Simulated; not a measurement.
# FeF6Rb2Na, PBEsol +U: a self-consistent calculation at fixed positions

Program: an electronic-structure code (development build), plane waves with its own PAW datasets. The cell is strained, with displaced atoms. It was generated, and needn't be a real material.

## Input

Lengths are in Å, energies in eV and positions fractional. Keys for the starting density, mixing and convergence are left out.

```yaml
crystal:
  lattice:
    - [-0.000723, 4.258298, 4.256668]
    - [4.254463, -0.000183, 4.256127]
    - [4.253852, 4.257147, 0.000428]
  atoms:
    - { symbol: Fe, position: [0.997997, 0.003248, 0.998871] }
    - { symbol: F, position: [0.766977, 0.246269, 0.225712] }
    - { symbol: F, position: [0.215592, 0.778071, 0.238301] }
    - { symbol: F, position: [0.221574, 0.780326, 0.78879] }
    - { symbol: F, position: [0.770474, 0.230036, 0.773965] }
    - { symbol: F, position: [0.228064, 0.226697, 0.791878] }
    - { symbol: F, position: [0.783349, 0.769819, 0.219836] }
    - { symbol: Rb, position: [0.246919, 0.240326, 0.248542] }
    - { symbol: Rb, position: [0.759811, 0.755443, 0.749524] }
    - { symbol: Na, position: [0.509923, 0.49722, 0.491496] }
kpoints:
  mp_grid: { grid: [4, 4, 4], shift: [0.0, 0.0, 0.0] }
magnetization:
  spin_polarized: true
scf:
  occupations: { method: fermi_dirac, width: 0.0565 }
hamiltonian:
  pseudopotentials: { kind: paw }
  xc: pbesol
  hubbard:
    projectors: all-electron-ortho-atomic
    sites: [{ species: Fe, l: d, u_eff: 1.93 }]
    double_counting: amf
basis:
  ecutwfc: 420
```

## Result

- Free energy: -17170.8721 eV per cell, -1717.0872 eV per atom (its zero depends on the PAW datasets)
- Energy extrapolated to zero smearing: -17170.8721 eV per cell
- Valence electrons: 85
- k-points at the start of the run: 36
- Spin: collinear
- Total spin moment of the cell: about 1.0 μB

Electrons near each atom are the smooth valence density's integral over a sphere (radii in Å: Fe 1.40, F 0.96, Rb 1.40, Na 1.40). The spheres may overlap, only waves up to 11 Å⁻¹ are summed, and the values aren't ionic charges. The spin moments are the program's own, from other spheres that don't overlap.

| Atom | Electrons | Spin moment, μB |
|---|---|---|
| Fe 1 | 16.41 | 0.83 |
| F 2 | 6.68 | 0.00 |
| F 3 | 6.68 | 0.00 |
| F 4 | 6.70 | 0.01 |
| F 5 | 6.69 | 0.01 |
| F 6 | 6.69 | 0.01 |
| F 7 | 6.69 | 0.01 |
| Rb 8 | 7.46 | 0.00 |
| Rb 9 | 7.46 | 0.00 |
| Na 10 | 8.37 | 0.00 |

Eigenvalues of the Hubbard occupation matrices (spin up; spin down):

- Fe 1 3d: 0.26 0.27 1.00 1.00 1.00; 0.11 0.23 0.25 1.00 1.00

Long-wave Fourier components of the smooth valence density, as its integral over the cell times exp(-iG·r), in electrons:

| h k l | d, Å | Re | Im |
|---|---|---|---|
| 1 0 0 | 4.915 | 12.7 | 0.74 |
| 0 1 0 | 4.915 | 11.5 | -0.58 |
| 1 1 1 | 4.914 | 9.57 | -0.42 |
| 0 0 1 | 4.914 | 12.8 | -0.63 |
| 1 0 1 | 4.258 | 21.7 | -0.73 |
| 1 1 0 | 4.256 | 21.9 | -0.41 |
| 0 1 1 | 4.255 | 21.9 | 0.56 |
| 2 1 1 | 3.010 | 16.0 | -0.25 |
| 1 -1 0 | 3.010 | 16.1 | -2.98 |
| 0 1 -1 | 3.010 | 16.3 | -1.54 |
| 1 1 2 | 3.009 | 16.2 | 1.52 |
| 1 0 -1 | 3.009 | 16.7 | -0.90 |
| 1 2 1 | 3.009 | 15.9 | 1.96 |
| 2 0 1 | 2.568 | 1.07 | 0.48 |

This state isn't known to be the ground state.
